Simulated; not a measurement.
# Ru2Sb4, r2SCAN: a self-consistent calculation at fixed positions

Program: an electronic-structure code (development build), plane waves with its own PAW datasets. The cell is a slab in vacuum. It was generated, and needn't be a real material.

## Input

Lengths are in Å, energies in eV and positions fractional. Keys for the starting density, mixing and convergence are left out.

```yaml
crystal:
  lattice:
    - [7.834664, 0.0, 0.0]
    - [-0.142822, 5.991382, 0.0]
    - [0.0, 0.0, 19.50970793]
  atoms:
    - { symbol: Ru, position: [0.949218, 0.012473, 0.4805133] }
    - { symbol: Ru, position: [0.42095, 0.540731, 0.50721332] }
    - { symbol: Sb, position: [0.199321, 0.216428, 0.55819784] }
    - { symbol: Sb, position: [0.651416, 0.864259, 0.43568054] }
    - { symbol: Sb, position: [0.147495, 0.691406, 0.43841019] }
    - { symbol: Sb, position: [0.698612, 0.378079, 0.56431946] }
kpoints:
  mp_grid: { grid: [3, 3, 1], shift: [0.0, 0.5, 0.0] }
magnetization:
  spin_polarized: false
scf:
  occupations: { method: fermi_dirac, width: 0.0348 }
  lower_state_search: "off"
hamiltonian:
  pseudopotentials: { kind: paw }
  xc: r2scan
efield:
  axis: 3
  dipole_correction: true
  amplitude: 0.258
basis:
  ecutwfc: 500
```

## Result

- Free energy: -37768.8004 eV per cell, -6294.8001 eV per atom (its zero depends on the PAW datasets)
- Energy extrapolated to zero smearing: -37768.7673 eV per cell
- Valence electrons: 92
- k-points at the start of the run: 5
- Spin: not polarised

Electrons near each atom are the smooth valence density's integral over a sphere (radii in Å: Ru 1.40, Sb 1.40). The spheres may overlap, only waves up to 11 Å⁻¹ are summed, and the values aren't ionic charges.

| Atom | Electrons |
|---|---|
| Ru 1 | 14.83 |
| Ru 2 | 14.82 |
| Sb 3 | 12.89 |
| Sb 4 | 12.90 |
| Sb 5 | 12.95 |
| Sb 6 | 12.84 |

Long-wave Fourier components of the smooth valence density, as its integral over the cell times exp(-iG·r), in electrons:

| h k l | d, Å | Re | Im |
|---|---|---|---|
| 0 0 1 | 19.510 | -86.1 | -1.60 |
| 0 0 2 | 9.755 | 69.9 | 2.87 |
| 1 0 0 | 7.832 | 1.28 | -2.24 |
| 1 0 1 | 7.269 | -0.57 | 0.10 |
| 1 0 -1 | 7.269 | -1.93 | 4.91 |
| 0 0 3 | 6.503 | -47.8 | -3.64 |
| 1 0 2 | 6.107 | -0.24 | 1.40 |
| 1 0 -2 | 6.107 | 2.56 | -7.75 |
| 0 1 0 | 5.991 | -2.32 | 2.68 |
| 0 1 1 | 5.727 | 17.7 | -8.98 |
| 0 1 -1 | 5.727 | -13.5 | 3.93 |
| 0 1 2 | 5.105 | -29.4 | 13.8 |
| 0 1 -2 | 5.105 | 26.0 | -9.54 |
| 1 0 3 | 5.003 | 1.20 | -2.37 |

This state isn't known to be the ground state.
